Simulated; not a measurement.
# CoSn4, r2SCAN: a self-consistent calculation at fixed positions

Program: an electronic-structure code (development build), plane waves with its own PAW datasets. The cell is a known structure type with other elements put in, then strained and with its atoms displaced. It was generated, and needn't be a real material.

## Input

Lengths are in Å, energies in eV and positions fractional. Keys for the starting density, mixing and convergence are left out.

```yaml
crystal:
  lattice:
    - [0.024631, 4.639061, -0.053749]
    - [4.612061, 0.024631, 0.023951]
    - [2.289351, 2.396914, -5.606861]
  atoms:
    - { symbol: Co, position: [0.989875, 0.992641, 0.989906] }
    - { symbol: Sn, position: [0.405107, 0.392494, 0.248329] }
    - { symbol: Sn, position: [0.652188, 0.562858, 0.784198] }
    - { symbol: Sn, position: [0.779044, 0.236738, 0.482538] }
    - { symbol: Sn, position: [0.263103, 0.727826, 0.506985] }
kpoints:
  mp_grid: { grid: [4, 4, 3], shift: [0.5, 0.5, 0.5] }
magnetization:
  spin_polarized: false
scf:
  occupations: { method: fermi_dirac }
  lower_state_search: "off"
hamiltonian:
  pseudopotentials: { kind: paw }
  xc: r2scan
basis:
  ecutwfc: 500
```

## Result

- Free energy: -29278.9680 eV per cell, -5855.7936 eV per atom (its zero depends on the PAW datasets)
- Energy extrapolated to zero smearing: -29278.8382 eV per cell
- Valence electrons: 73
- k-points at the start of the run: 24
- Spin: not polarised

Electrons near each atom are the smooth valence density's integral over a sphere (radii in Å: Co 1.39, Sn 1.40). The spheres may overlap, only waves up to 11 Å⁻¹ are summed, and the values aren't ionic charges.

| Atom | Electrons |
|---|---|
| Co 1 | 15.94 |
| Sn 2 | 12.60 |
| Sn 3 | 12.45 |
| Sn 4 | 12.43 |
| Sn 5 | 12.45 |

Long-wave Fourier components of the smooth valence density, as its integral over the cell times exp(-iG·r), in electrons:

| h k l | d, Å | Re | Im |
|---|---|---|---|
| 0 0 1 | 5.591 | -5.19 | -0.04 |
| 1 0 1 | 4.320 | -0.60 | 6.33 |
| 0 1 0 | 4.279 | -3.80 | -1.91 |
| 1 0 0 | 4.249 | 0.92 | 3.45 |
| 0 1 1 | 4.247 | 0.90 | 0.96 |
| 1 1 1 | 3.288 | 12.6 | -0.38 |
| 1 -1 0 | 3.253 | 12.3 | -0.86 |
| 1 0 2 | 2.939 | 18.6 | -0.74 |
| 0 1 -1 | 2.914 | 20.4 | 1.47 |
| 0 1 2 | 2.884 | 25.5 | 1.74 |
| 1 0 -1 | 2.873 | 20.1 | -0.41 |
| 1 1 2 | 2.845 | 26.9 | 3.72 |
| 1 -1 1 | 2.841 | 32.2 | -4.43 |
| 1 1 0 | 2.823 | 31.5 | 0.88 |

This state isn't known to be the ground state.
